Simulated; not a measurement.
# Se4Tl2Os2, PBE: a self-consistent calculation at fixed positions

Program: an electronic-structure code (development build), plane waves with its own PAW datasets. The cell is a known structure type with other elements put in, then strained and with its atoms displaced. It was generated, and needn't be a real material.

## Input

Lengths are in Å, energies in eV and positions fractional. Keys for the starting density, mixing and convergence are left out.

```yaml
crystal:
  lattice:
    - [0.000771, 5.630933, 0.002225]
    - [6.182347, -2.814626, 0.007055]
    - [3.457703, -0.002069, -6.461191]
  atoms:
    - { symbol: Se, position: [0.579844, 0.070484, 0.714841] }
    - { symbol: Se, position: [0.451062, 0.947831, 0.291555] }
    - { symbol: Tl, position: [0.144226, 0.346213, 0.361739] }
    - { symbol: Tl, position: [0.862112, 0.63355, 0.602242] }
    - { symbol: Os, position: [0.252527, 0.043224, 0.975354] }
    - { symbol: Os, position: [0.784139, 0.043422, 0.996369] }
    - { symbol: Se, position: [0.19612, 0.384865, 0.919895] }
    - { symbol: Se, position: [0.806758, 0.641916, 0.117477] }
kpoints:
  mp_grid: { grid: [4, 4, 3], shift: [0.0, 0.0, 0.0] }
magnetization:
  spin_polarized: false
scf:
  occupations: { method: fermi_dirac }
  lower_state_search: "off"
hamiltonian:
  pseudopotentials: { kind: paw }
  xc: pbe
basis:
  ecutwfc: 420
```

## Result

- Free energy: -67533.2235 eV per cell, -8441.6529 eV per atom (its zero depends on the PAW datasets)
- Energy extrapolated to zero smearing: -67533.1288 eV per cell
- Valence electrons: 122
- k-points at the start of the run: 26
- Spin: not polarised

Electrons near each atom are the smooth valence density's integral over a sphere (radii in Å: Se 1.40, Tl 1.40, Os 1.40). The spheres may overlap, only waves up to 11 Å⁻¹ are summed, and the values aren't ionic charges.

| Atom | Electrons |
|---|---|
| Se 1 | 15.11 |
| Se 2 | 14.98 |
| Tl 3 | 11.12 |
| Tl 4 | 11.14 |
| Os 5 | 14.83 |
| Os 6 | 14.95 |
| Se 7 | 15.24 |
| Se 8 | 14.94 |

Long-wave Fourier components of the smooth valence density, as its integral over the cell times exp(-iG·r), in electrons:

| h k l | d, Å | Re | Im |
|---|---|---|---|
| 0 0 1 | 6.466 | 28.4 | -1.99 |
| 0 1 1 | 5.695 | 24.8 | -4.73 |
| 0 1 0 | 5.455 | 19.3 | -7.78 |
| 1 0 0 | 5.005 | -0.53 | 1.87 |
| 1 -1 0 | 5.003 | -8.39 | 1.93 |
| 1 -1 -1 | 4.450 | 15.2 | 7.33 |
| 1 0 1 | 4.448 | 2.69 | -4.00 |
| 0 1 2 | 3.630 | 19.3 | 0.35 |
| 1 0 -1 | 3.600 | 9.89 | -2.11 |
| 1 -1 1 | 3.598 | 13.2 | 0.95 |
| 0 1 -1 | 3.446 | -2.20 | -8.30 |
| 1 1 1 | 3.315 | -20.0 | 7.56 |
| 1 -2 -1 | 3.314 | -9.28 | -9.61 |
| 0 0 2 | 3.233 | 6.79 | 2.78 |

This state isn't known to be the ground state.
